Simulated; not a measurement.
# CeReSnNi2, HSE06: a self-consistent calculation at fixed positions

Program: an electronic-structure code (development build), plane waves with its own PAW datasets. The cell is a crystal's, with a point defect. It was generated, and needn't be a real material.

## Input

Lengths are in Å, energies in eV and positions fractional. Keys for the starting density, mixing and convergence are left out.

```yaml
crystal:
  lattice:
    - [0.004184, 4.207179, -0.001341]
    - [4.187583, 0.004184, 0.005158]
    - [2.089988, 2.107214, -4.818042]
  atoms:
    - { symbol: Ce, position: [0.930681, 0.97773, 0.075989] }
    - { symbol: Re, position: [0.41855, 0.341384, 0.213409] }
    - { symbol: Sn, position: [0.617834, 0.587974, 0.757322] }
    - { symbol: Ni, position: [0.785417, 0.254657, 0.444338] }
    - { symbol: Ni, position: [0.298193, 0.747728, 0.494357] }
kpoints:
  mp_grid: { grid: [3, 3, 2], shift: [0, 0, 0] }
magnetization:
  spin_polarized: false
scf:
  occupations: { method: fermi_dirac }
hamiltonian:
  pseudopotentials: { kind: paw }
  xc: hse06
basis:
  ecutwfc: 420
```

## Result

The hybrid ran on the mesh above. Its free energy and density were then corrected to a 5×5×4 mesh, by adding the change that a PBE run showed between the two meshes.

- Free energy: -35148.6664 eV per cell, -7029.7333 eV per atom (its zero depends on the PAW datasets)
- Valence electrons: 77
- k-points at the start of the run: 10
- Spin: not polarised

Electrons near each atom are the smooth valence density's integral over a sphere (radii in Å: Ce 1.40, Re 1.40, Sn 1.40, Ni 1.38). The spheres may overlap, only waves up to 11 Å⁻¹ are summed, and the values aren't ionic charges.

| Atom | Electrons |
|---|---|
| Ce 1 | 9.49 |
| Re 2 | 14.28 |
| Sn 3 | 13.06 |
| Ni 4 | 18.15 |
| Ni 5 | 18.13 |

Long-wave Fourier components of the smooth valence density, as its integral over the cell times exp(-iG·r), in electrons:

| h k l | d, Å | Re | Im |
|---|---|---|---|
| 0 0 1 | 4.820 | -20.8 | -10.3 |
| 1 0 1 | 3.857 | -1.58 | 0.02 |
| 1 0 0 | 3.855 | -11.7 | 4.67 |
| 0 1 0 | 3.844 | -8.27 | -2.61 |
| 0 1 1 | 3.837 | -13.3 | -7.62 |
| 1 1 1 | 2.971 | -6.47 | 5.77 |
| 1 -1 0 | 2.965 | -7.06 | 2.83 |
| 1 0 2 | 2.554 | 2.53 | -2.19 |
| 1 0 -1 | 2.553 | 5.48 | 2.73 |
| 0 1 -1 | 2.552 | 15.0 | 2.14 |
| 0 1 2 | 2.546 | 15.0 | 2.82 |
| 1 1 0 | 2.530 | 29.0 | -5.02 |
| 1 -1 1 | 2.528 | 27.2 | -1.78 |
| 1 1 2 | 2.528 | 27.6 | 2.23 |

This state isn't known to be the ground state.
